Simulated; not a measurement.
# RuNi, r2SCAN: a self-consistent calculation at fixed positions

Program: an electronic-structure code (development build), plane waves with its own PAW datasets. The cell is a known structure type with other elements put in, then strained and with its atoms displaced. It was generated, and needn't be a real material.

## Input

Lengths are in Å, energies in eV and positions fractional. Keys for the starting density, mixing and convergence are left out.

```yaml
crystal:
  lattice:
    - [2.511199, -0.012316, -0.01043]
    - [-0.012316, 2.571726, -0.027382]
    - [-0.01475, -0.038721, 3.663289]
  atoms:
    - { symbol: Ru, position: [0.990208, 0.017674, 0.996433] }
    - { symbol: Ni, position: [0.506644, 0.496213, 0.497132] }
kpoints:
  mp_grid: { grid: [7, 7, 5], shift: [0.0, 0.5, 0.5] }
magnetization:
  spin_polarized: false
scf:
  occupations: { method: fermi_dirac }
  lower_state_search: "off"
hamiltonian:
  pseudopotentials: { kind: paw }
  xc: r2scan
basis:
  ecutwfc: 500
```

## Result

- Free energy: -11735.6190 eV per cell, -5867.8095 eV per atom (its zero depends on the PAW datasets)
- Energy extrapolated to zero smearing: -11735.5786 eV per cell
- Valence electrons: 34
- k-points at the start of the run: 123
- Spin: not polarised

Electrons near each atom are the smooth valence density's integral over a sphere (radii in Å: Ru 1.40, Ni 1.38). The spheres may overlap, only waves up to 11 Å⁻¹ are summed, and the values aren't ionic charges.

| Atom | Electrons |
|---|---|
| Ru 1 | 15.56 |
| Ni 2 | 18.14 |

Long-wave Fourier components of the smooth valence density, as its integral over the cell times exp(-iG·r), in electrons:

| h k l | d, Å | Re | Im |
|---|---|---|---|
| 0 0 1 | 3.663 | -3.56 | -0.01 |
| 0 1 0 | 2.571 | -4.36 | -1.22 |
| 1 0 0 | 2.511 | -4.39 | 1.01 |
| 0 1 -1 | 2.126 | 17.3 | -0.78 |
| 0 1 1 | 2.084 | 16.9 | -0.09 |
| 1 0 -1 | 2.079 | 16.9 | -0.41 |
| 1 0 1 | 2.063 | 16.7 | 0.25 |
| 0 0 2 | 1.831 | 14.6 | 0.57 |
| 1 -1 0 | 1.805 | 14.2 | 0.19 |
| 1 1 0 | 1.788 | 14.1 | -0.40 |
| 1 -1 1 | 1.625 | -4.86 | 1.14 |
| 1 1 -1 | 1.620 | -4.80 | 0.04 |
| 1 -1 -1 | 1.614 | -4.80 | 1.26 |
| 1 1 1 | 1.594 | -4.79 | -0.10 |

This state isn't known to be the ground state.
